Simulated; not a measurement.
# Zr2In2Au4, RPBE: a self-consistent calculation at fixed positions

Program: an electronic-structure code (development build), plane waves with its own PAW datasets. The cell is a known structure type with other elements put in, at an estimated volume, with no exact symmetry. It was generated, and needn't be a real material.

## Input

Lengths are in Å, energies in eV and positions fractional. Keys for the starting density, mixing and convergence are left out.

```yaml
crystal:
  lattice:
    - [-6.63057146, 3.28953721, 3.36844675]
    - [3.27838206, -0.00440086, 3.29904029]
    - [3.30586709, 3.30258283, -0.03188489]
  atoms:
    - { symbol: Zr, position: [0.261496, 0.737059, 0.760875] }
    - { symbol: Zr, position: [0.76518, 0.272658, 0.24988] }
    - { symbol: In, position: [0.995114, 0.053244, 0.976437] }
    - { symbol: In, position: [0.481885, 0.445027, 0.518416] }
    - { symbol: Au, position: [0.120067, 0.360586, 0.382677] }
    - { symbol: Au, position: [0.63806, 0.876849, 0.886067] }
    - { symbol: Au, position: [0.391302, 0.119774, 0.148766] }
    - { symbol: Au, position: [0.8754, 0.585394, 0.681478] }
kpoints:
  mp_grid: { grid: [3, 5, 5], shift: [0.0, 0.5, 0.0] }
magnetization:
  spin_polarized: false
scf:
  occupations: { method: fermi_dirac }
  lower_state_search: "off"
hamiltonian:
  pseudopotentials: { kind: paw }
  xc: rpbe
basis:
  ecutwfc: 420
```

## Result

- Free energy: -72249.4661 eV per cell, -9031.1833 eV per atom (its zero depends on the PAW datasets)
- Energy extrapolated to zero smearing: -72249.4261 eV per cell
- Valence electrons: 126
- k-points at the start of the run: 38
- Spin: not polarised

Electrons near each atom are the smooth valence density's integral over a sphere (radii in Å: Zr 1.40, In 1.40, Au 1.40). The spheres may overlap, only waves up to 11 Å⁻¹ are summed, and the values aren't ionic charges.

| Atom | Electrons |
|---|---|
| Zr 1 | 10.05 |
| Zr 2 | 10.16 |
| In 3 | 11.75 |
| In 4 | 11.67 |
| Au 5 | 18.11 |
| Au 6 | 18.06 |
| Au 7 | 18.08 |
| Au 8 | 18.14 |

Long-wave Fourier components of the smooth valence density, as its integral over the cell times exp(-iG·r), in electrons:

| h k l | d, Å | Re | Im |
|---|---|---|---|
| 1 0 0 | 7.668 | 0.57 | 1.67 |
| 0 0 1 | 3.994 | 3.25 | 3.68 |
| 0 1 0 | 3.991 | -2.50 | -9.63 |
| 1 -1 -1 | 3.970 | -0.07 | 2.20 |
| 1 0 -1 | 3.848 | 7.40 | 2.63 |
| 2 0 0 | 3.834 | 4.58 | 5.07 |
| 1 -1 0 | 3.805 | -1.14 | 2.46 |
| 0 1 1 | 3.799 | 0.27 | 1.46 |
| 1 1 0 | 3.324 | -22.2 | -2.94 |
| 2 -1 -1 | 3.303 | -21.5 | 1.26 |
| 1 0 1 | 3.300 | -20.2 | 9.66 |
| 2 0 -1 | 3.065 | 0.83 | 2.41 |
| 1 1 1 | 3.027 | -1.52 | -0.79 |
| 2 -1 0 | 3.024 | -0.60 | 4.70 |

This state isn't known to be the ground state.
